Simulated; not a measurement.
# Cu4Lu2, r2SCAN: a self-consistent calculation at fixed positions

Program: an electronic-structure code (development build), plane waves with its own PAW datasets. The cell is a known structure type with other elements put in, at an estimated volume. It was generated, and needn't be a real material.

## Input

Lengths are in Å, energies in eV and positions fractional. Keys for the starting density, mixing and convergence are left out.

```yaml
crystal:
  lattice:
    - [0.0, 3.647683, 3.647683]
    - [3.647683, 0.0, 3.647683]
    - [3.647683, 3.647683, 0.0]
  atoms:
    - { symbol: Cu, position: [0.625, 0.625, 0.625] }
    - { symbol: Cu, position: [0.125, 0.625, 0.625] }
    - { symbol: Cu, position: [0.625, 0.625, 0.125] }
    - { symbol: Cu, position: [0.625, 0.125, 0.625] }
    - { symbol: Lu, position: [0.0, 0.0, 0.0] }
    - { symbol: Lu, position: [0.25, 0.25, 0.25] }
kpoints:
  mp_grid: { grid: [4, 4, 4], shift: [0.0, 0.0, 0.0] }
magnetization:
  spin_polarized: false
scf:
  occupations: { method: fermi_dirac }
  lower_state_search: "off"
hamiltonian:
  pseudopotentials: { kind: paw }
  xc: r2scan
basis:
  ecutwfc: 500
```

## Result

- Free energy: -56013.6395 eV per cell, -9335.6066 eV per atom (its zero depends on the PAW datasets)
- Energy extrapolated to zero smearing: -56013.5606 eV per cell
- Valence electrons: 126
- k-points at the start of the run: 8
- Spin: not polarised

Electrons near each atom are the smooth valence density's integral over a sphere (radii in Å: Cu 1.40, Lu 1.40). The spheres may overlap, only waves up to 11 Å⁻¹ are summed, and the values aren't ionic charges.

| Atom | Electrons |
|---|---|
| Cu 1 | 18.73 |
| Cu 2 | 18.73 |
| Cu 3 | 18.73 |
| Cu 4 | 18.73 |
| Lu 5 | 22.94 |
| Lu 6 | 22.94 |

Long-wave Fourier components of the smooth valence density, as the integral over the cell of the density times exp(-iG·r), in electrons:

| h k l | d, Å | Re | Im |
|---|---|---|---|
| 0 0 1 | 4.212 | -3.17 | 3.17 |
| 0 1 0 | 4.212 | -3.17 | 3.17 |
| 1 0 0 | 4.212 | -3.17 | 3.17 |
| 1 1 1 | 4.212 | -3.17 | -3.17 |
| 0 1 -1 | 2.579 | 31.1 | 0.00 |
| 1 0 -1 | 2.579 | 31.1 | 0.00 |
| 1 1 2 | 2.579 | 31.1 | 0.00 |
| 1 2 1 | 2.579 | 31.1 | 0.00 |
| 1 -1 0 | 2.579 | 31.1 | 0.00 |
| 2 1 1 | 2.579 | 31.1 | 0.00 |
| 0 1 2 | 2.200 | 31.0 | 31.0 |
| 0 2 1 | 2.200 | 31.0 | 31.0 |
| 1 0 2 | 2.200 | 31.0 | 31.0 |
| 1 1 -1 | 2.200 | 31.0 | -31.0 |

This state isn't known to be the ground state.
